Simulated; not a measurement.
# K4Ni2O4, PBE: a self-consistent calculation at fixed positions

Program: an electronic-structure code (development build), plane waves with its own PAW datasets. The cell is disordered. It was generated, and needn't be a real material.

## Input

Lengths are in Å, energies in eV and positions fractional. Keys for the starting density, mixing and convergence are left out.

```yaml
crystal:
  lattice:
    - [5.989816, 0.831831, -0.12434]
    - [0.265885, 6.461861, -1.390084]
    - [-0.103177, 0.519684, 5.462934]
  atoms:
    - { symbol: K, position: [0.147324, 0.297103, 0.646667] }
    - { symbol: K, position: [0.884274, 0.130522, 0.119568] }
    - { symbol: K, position: [0.003476, 0.810844, 0.57668] }
    - { symbol: K, position: [0.432987, 0.866053, 0.03388] }
    - { symbol: Ni, position: [0.653366, 0.434131, 0.738688] }
    - { symbol: Ni, position: [0.429185, 0.538629, 0.367154] }
    - { symbol: O, position: [0.802276, 0.514882, 0.357739] }
    - { symbol: O, position: [0.491756, 0.233209, 0.930583] }
    - { symbol: O, position: [0.549869, 0.1594, 0.45379] }
    - { symbol: O, position: [0.085669, 0.488954, 0.097411] }
kpoints:
  mp_grid: { grid: [3, 3, 4], shift: [0.0, 0.5, 0.0] }
magnetization:
  spin_polarized: false
scf:
  occupations: { method: fermi_dirac }
  lower_state_search: "off"
hamiltonian:
  pseudopotentials: { kind: paw }
  xc: pbe
basis:
  ecutwfc: 420
```

## Result

- Free energy: -20090.2255 eV per cell, -2009.0226 eV per atom (its zero depends on the PAW datasets)
- Energy extrapolated to zero smearing: -20089.9863 eV per cell
- Valence electrons: 96
- k-points at the start of the run: 19
- Spin: not polarised

Electrons near each atom are the smooth valence density's integral over a sphere (radii in Å: K 1.40, Ni 1.38, O 0.95). The spheres may overlap, only waves up to 11 Å⁻¹ are summed, and the values aren't ionic charges.

| Atom | Electrons |
|---|---|
| K 1 | 7.92 |
| K 2 | 7.90 |
| K 3 | 7.86 |
| K 4 | 7.85 |
| Ni 5 | 17.07 |
| Ni 6 | 17.03 |
| O 7 | 5.36 |
| O 8 | 5.39 |
| O 9 | 5.35 |
| O 10 | 5.31 |

Long-wave Fourier components of the smooth valence density, as its integral over the cell times exp(-iG·r), in electrons:

| h k l | d, Å | Re | Im |
|---|---|---|---|
| 0 1 0 | 6.466 | -28.7 | -13.4 |
| 1 0 0 | 5.951 | -18.4 | 6.24 |
| 0 0 1 | 5.450 | -9.85 | -0.11 |
| 1 1 0 | 4.824 | 20.5 | 0.01 |
| 0 1 -1 | 4.425 | 4.22 | -2.80 |
| 1 -1 0 | 4.038 | 4.95 | -7.64 |
| 1 0 -1 | 4.030 | 10.6 | -0.62 |
| 1 0 1 | 4.009 | -5.38 | 0.75 |
| 0 1 1 | 3.950 | 23.5 | -4.18 |
| 1 1 -1 | 3.785 | -13.1 | -5.37 |
| 1 1 1 | 3.462 | -4.03 | -6.86 |
| 1 -1 1 | 3.356 | 7.39 | 9.85 |
| 0 2 0 | 3.233 | 15.0 | 4.71 |
| 1 -1 -1 | 3.144 | -36.8 | 3.33 |

This state isn't known to be the ground state.
